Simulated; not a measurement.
# I2N2Li4, PBEsol: a self-consistent calculation at fixed positions

Program: an electronic-structure code (development build), plane waves with its own PAW datasets. The cell is a known structure type with other elements put in, then strained and with its atoms displaced. It was generated, and needn't be a real material.

## Input

Lengths are in Å, energies in eV and positions fractional. Keys for the starting density, mixing and convergence are left out.

```yaml
crystal:
  lattice:
    - [1.789212, 3.072501, 0.125388]
    - [-1.804684, 3.081434, -0.001657]
    - [0.726851, 0.408701, 19.437322]
  atoms:
    - { symbol: I, position: [0.336503, 0.301178, 0.745428] }
    - { symbol: I, position: [0.624636, 0.69236, 0.249315] }
    - { symbol: "N", position: [0.995106, 0.964536, 0.002249] }
    - { symbol: "N", position: [0.988831, 0.999892, 0.500813] }
    - { symbol: Li, position: [0.332353, 0.376688, 0.076348] }
    - { symbol: Li, position: [0.661674, 0.681713, 0.583767] }
    - { symbol: Li, position: [0.325839, 0.33041, 0.416097] }
    - { symbol: Li, position: [0.653584, 0.647758, 0.921691] }
kpoints:
  mp_grid: { grid: [6, 6, 1], shift: [0.5, 0.5, 0.0] }
magnetization:
  spin_polarized: false
scf:
  occupations: { method: fermi_dirac }
  lower_state_search: "off"
hamiltonian:
  pseudopotentials: { kind: paw }
  xc: pbesol
basis:
  ecutwfc: 420
```

## Result

- Free energy: -16429.1586 eV per cell, -2053.6448 eV per atom (its zero depends on the PAW datasets)
- Energy extrapolated to zero smearing: -16429.0510 eV per cell
- Valence electrons: 56
- k-points at the start of the run: 18
- Spin: not polarised

Electrons near each atom are the smooth valence density's integral over a sphere (radii in Å: I 1.40, N 1.02, Li 1.40). The spheres may overlap, only waves up to 11 Å⁻¹ are summed, and the values aren't ionic charges.

| Atom | Electrons |
|---|---|
| I 1 | 14.98 |
| I 2 | 14.98 |
| N 3 | 4.28 |
| N 4 | 4.25 |
| Li 5 | 2.35 |
| Li 6 | 2.27 |
| Li 7 | 2.26 |
| Li 8 | 2.29 |

Long-wave Fourier components of the smooth valence density, as its integral over the cell times exp(-iG·r), in electrons:

| h k l | d, Å | Re | Im |
|---|---|---|---|
| 0 0 1 | 19.387 | -0.29 | -0.02 |
| 0 0 2 | 9.694 | -16.4 | -1.23 |
| 0 0 3 | 6.462 | 1.73 | -0.07 |
| 0 0 4 | 4.847 | 32.5 | 1.41 |
| 0 0 5 | 3.877 | -0.99 | -0.39 |
| 0 0 6 | 3.231 | -21.5 | -2.62 |
| 0 1 0 | 3.108 | -4.10 | 0.89 |
| 1 0 1 | 3.090 | 13.1 | 1.94 |
| 0 1 -1 | 3.089 | -17.3 | 0.68 |
| 1 0 0 | 3.088 | -9.49 | -1.37 |
| 1 1 0 | 3.075 | -7.15 | -0.40 |
| 1 1 1 | 3.057 | -13.1 | -2.14 |
| 0 1 1 | 3.049 | 15.7 | 1.69 |
| 1 1 -1 | 3.018 | 14.8 | 2.93 |

This state isn't known to be the ground state.
